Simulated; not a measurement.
# Ta4S8Co4, r2SCAN: a self-consistent calculation at fixed positions

Program: an electronic-structure code (development build), plane waves with its own PAW datasets. The cell is a known structure type with other elements put in, at an estimated volume. It was generated, and needn't be a real material.

## Input

Lengths are in Å, energies in eV and positions fractional. Keys for the starting density, mixing and convergence are left out.

```yaml
crystal:
  lattice:
    - [7.43034, 0.0, 0.0]
    - [0.0, 5.710016, 0.0]
    - [-3.20188, 0.0, 6.341664]
  atoms:
    - { symbol: Ta, position: [0.4904, 0.4846, 0.1994] }
    - { symbol: Ta, position: [0.5096, 0.9846, 0.3006] }
    - { symbol: Ta, position: [0.5096, 0.5154, 0.8006] }
    - { symbol: Ta, position: [0.4904, 0.0154, 0.6994] }
    - { symbol: S, position: [0.1804, 0.7501, 0.091] }
    - { symbol: S, position: [0.8196, 0.2501, 0.409] }
    - { symbol: S, position: [0.8196, 0.2499, 0.909] }
    - { symbol: S, position: [0.1804, 0.7499, 0.591] }
    - { symbol: S, position: [0.7276, 0.7431, 0.6378] }
    - { symbol: S, position: [0.2724, 0.2431, 0.8622] }
    - { symbol: S, position: [0.2724, 0.2569, 0.3622] }
    - { symbol: S, position: [0.7276, 0.7569, 0.1378] }
    - { symbol: Co, position: [0.3985, 0.6526, 0.4442] }
    - { symbol: Co, position: [0.6015, 0.1526, 0.0558] }
    - { symbol: Co, position: [0.6015, 0.3474, 0.5558] }
    - { symbol: Co, position: [0.3985, 0.8474, 0.9442] }
kpoints:
  mp_grid: { grid: [3, 3, 3], shift: [0.0, 0.5, 0.5] }
magnetization:
  spin_polarized: false
scf:
  occupations: { method: fermi_dirac }
  lower_state_search: "off"
hamiltonian:
  pseudopotentials: { kind: paw }
  xc: r2scan
basis:
  ecutwfc: 500
```

## Result

- Free energy: -67557.7529 eV per cell, -4222.3596 eV per atom (its zero depends on the PAW datasets)
- Energy extrapolated to zero smearing: -67557.6358 eV per cell
- Valence electrons: 168
- k-points at the start of the run: 10
- Spin: not polarised

Electrons near each atom are the smooth valence density's integral over a sphere (radii in Å: Ta 1.40, S 1.32, Co 1.39). The spheres may overlap, only waves up to 11 Å⁻¹ are summed, and the values aren't ionic charges.

| Atom | Electrons |
|---|---|
| Ta 1 | 11.57 |
| Ta 2 | 11.57 |
| Ta 3 | 11.57 |
| Ta 4 | 11.57 |
| S 5 | 5.39 |
| S 6 | 5.39 |
| S 7 | 5.39 |
| S 8 | 5.39 |
| S 9 | 5.48 |
| S 10 | 5.48 |
| S 11 | 5.48 |
| S 12 | 5.48 |
| Co 13 | 17.80 |
| Co 14 | 17.80 |
| Co 15 | 17.80 |
| Co 16 | 17.80 |

Long-wave Fourier components of the smooth valence density, as its integral over the cell times exp(-iG·r), in electrons:

| h k l | d, Å | Re | Im |
|---|---|---|---|
| 1 0 0 | 6.633 | -89.2 | 0.00 |
| 1 1 0 | 4.327 | 27.1 | 0.00 |
| 1 -1 0 | 4.327 | -27.1 | 0.00 |
| 0 1 1 | 4.243 | 20.5 | 0.00 |
| 0 1 -1 | 4.243 | 20.5 | 0.00 |
| 1 1 -1 | 4.195 | -23.3 | 0.00 |
| 1 -1 -1 | 4.195 | -23.3 | 0.00 |
| 1 0 -2 | 3.550 | -27.6 | 0.00 |
| 2 0 0 | 3.316 | 25.6 | 0.00 |
| 0 0 2 | 3.171 | 20.3 | 0.00 |
| 1 1 1 | 3.167 | -6.01 | 0.00 |
| 1 -1 1 | 3.167 | -6.01 | 0.00 |
| 2 1 -1 | 3.107 | 12.4 | 0.00 |
| 2 -1 -1 | 3.107 | 12.4 | 0.00 |

This state isn't known to be the ground state.
